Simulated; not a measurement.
# Rb2Hg2F5, PBE: a self-consistent calculation at fixed positions

Program: an electronic-structure code (development build), plane waves with its own PAW datasets. The cell is a crystal's, with a point defect. It was generated, and needn't be a real material.

## Input

Lengths are in Å, energies in eV and positions fractional. Keys for the starting density, mixing and convergence are left out.

```yaml
crystal:
  lattice:
    - [4.493259, 0.006375, -4.483374]
    - [0.00376, 4.492681, -0.002615]
    - [4.492116, 0.001145, 4.482231]
  atoms:
    - { symbol: Rb, position: [0.99538, 0.99647, 0.009458] }
    - { symbol: Rb, position: [0.513872, 0.997223, 0.511692] }
    - { symbol: Hg, position: [0.970886, 0.491609, 0.501499] }
    - { symbol: Hg, position: [0.539808, 0.481444, 0.960981] }
    - { symbol: F, position: [0.234466, 0.549431, 0.784882] }
    - { symbol: F, position: [0.722609, 0.506959, 0.221347] }
    - { symbol: F, position: [0.98094, 0.977733, 0.484681] }
    - { symbol: F, position: [0.505111, 0.949544, 0.977907] }
    - { symbol: F, position: [0.251957, 0.5163, 0.256339] }
kpoints:
  mp_grid: { grid: [3, 4, 3], shift: [0.0, 0.5, 0.0] }
magnetization:
  spin_polarized: false
scf:
  occupations: { method: gaussian, width: 0.1266 }
  lower_state_search: "off"
hamiltonian:
  pseudopotentials: { kind: paw }
  xc: pbe
basis:
  ecutwfc: 420
```

## Result

- Free energy: -38205.2029 eV per cell, -4245.0225 eV per atom (its zero depends on the PAW datasets)
- Energy extrapolated to zero smearing: -38205.2006 eV per cell
- Valence electrons: 93
- k-points at the start of the run: 18
- Spin: not polarised

Electrons near each atom are the smooth valence density's integral over a sphere (radii in Å: Rb 1.40, Hg 1.40, F 0.96). The spheres may overlap, only waves up to 11 Å⁻¹ are summed, and the values aren't ionic charges.

| Atom | Electrons |
|---|---|
| Rb 1 | 7.45 |
| Rb 2 | 7.45 |
| Hg 3 | 18.45 |
| Hg 4 | 18.59 |
| F 5 | 6.64 |
| F 6 | 6.70 |
| F 7 | 6.65 |
| F 8 | 6.67 |
| F 9 | 6.64 |

Long-wave Fourier components of the smooth valence density, as its integral over the cell times exp(-iG·r), in electrons:

| h k l | d, Å | Re | Im |
|---|---|---|---|
| 1 0 0 | 6.347 | -0.30 | 2.55 |
| 0 0 1 | 6.346 | 1.82 | -1.95 |
| 1 0 1 | 4.493 | -26.1 | -4.13 |
| 0 1 0 | 4.493 | -25.9 | 3.30 |
| 1 0 -1 | 4.483 | -35.9 | 4.06 |
| 1 1 0 | 3.671 | 3.03 | 1.14 |
| 0 1 1 | 3.667 | -2.42 | 3.56 |
| 0 1 -1 | 3.666 | -1.08 | -2.36 |
| 1 -1 0 | 3.664 | -2.19 | 1.18 |
| 1 1 1 | 3.179 | 19.3 | -0.74 |
| 1 1 -1 | 3.175 | 28.0 | -2.65 |
| 1 -1 1 | 3.174 | 18.5 | -3.28 |
| 2 0 0 | 3.174 | 26.9 | -3.97 |
| 0 0 2 | 3.173 | 28.2 | 8.21 |

This state isn't known to be the ground state.
